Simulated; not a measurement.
# Co2Cl4, revPBE: a self-consistent calculation at fixed positions

Program: an electronic-structure code (development build), plane waves with its own PAW datasets. The cell is a known structure type with other elements put in, at an estimated volume. It was generated, and needn't be a real material.

## Input

Lengths are in Å, energies in eV and positions fractional. Keys for the starting density, mixing and convergence are left out.

```yaml
crystal:
  lattice:
    - [5.99223392, 0.0, 0.0]
    - [0.0, 6.64421841, 0.0]
    - [0.0, 0.0, 3.49864604]
  atoms:
    - { symbol: Co, position: [0.0, 0.0, 0.0] }
    - { symbol: Co, position: [0.5, 0.5, 0.5] }
    - { symbol: Cl, position: [0.278, 0.362, 0.0] }
    - { symbol: Cl, position: [0.722, 0.638, 0.0] }
    - { symbol: Cl, position: [0.778, 0.138, 0.5] }
    - { symbol: Cl, position: [0.222, 0.862, 0.5] }
kpoints:
  mp_grid: { grid: [3, 3, 5], shift: [0.5, 0.0, 0.0] }
magnetization:
  spin_polarized: false
scf:
  occupations: { method: fermi_dirac }
  lower_state_search: "off"
hamiltonian:
  pseudopotentials: { kind: paw }
  xc: revpbe
basis:
  ecutwfc: 420
```

## Result

- Free energy: -14589.6592 eV per cell, -2431.6099 eV per atom (its zero depends on the PAW datasets)
- Energy extrapolated to zero smearing: -14589.4750 eV per cell
- Valence electrons: 62
- k-points at the start of the run: 12
- Spin: not polarised

Electrons near each atom are the smooth valence density's integral over a sphere (radii in Å: Co 1.39, Cl 1.28). The spheres may overlap, only waves up to 11 Å⁻¹ are summed, and the values aren't ionic charges.

| Atom | Electrons |
|---|---|
| Co 1 | 16.19 |
| Co 2 | 16.19 |
| Cl 3 | 6.18 |
| Cl 4 | 6.18 |
| Cl 5 | 6.18 |
| Cl 6 | 6.18 |

Long-wave Fourier components of the smooth valence density, as the integral over the cell of the density times exp(-iG·r), in electrons:

| h k l | d, Å | Re | Im |
|---|---|---|---|
| 1 1 0 | 4.450 | 31.2 | 0.00 |
| 1 -1 0 | 4.450 | 31.2 | 0.00 |
| 0 2 0 | 3.322 | 23.7 | 0.00 |
| 0 1 1 | 3.096 | 15.9 | 0.00 |
| 0 1 -1 | 3.096 | 15.9 | 0.00 |
| 1 0 1 | 3.021 | 22.6 | 0.00 |
| 1 0 -1 | 3.021 | 22.6 | 0.00 |
| 2 0 0 | 2.996 | 12.1 | 0.00 |
| 1 2 0 | 2.905 | 12.8 | 0.00 |
| 1 -2 0 | 2.905 | -12.8 | 0.00 |
| 1 1 1 | 2.750 | -9.12 | 0.00 |
| 1 1 -1 | 2.750 | -9.12 | 0.00 |
| 1 -1 1 | 2.750 | 9.12 | 0.00 |
| 1 -1 -1 | 2.750 | 9.12 | 0.00 |

This state isn't known to be the ground state. Spin polarisation was switched off, and a magnetic state may lie much lower.
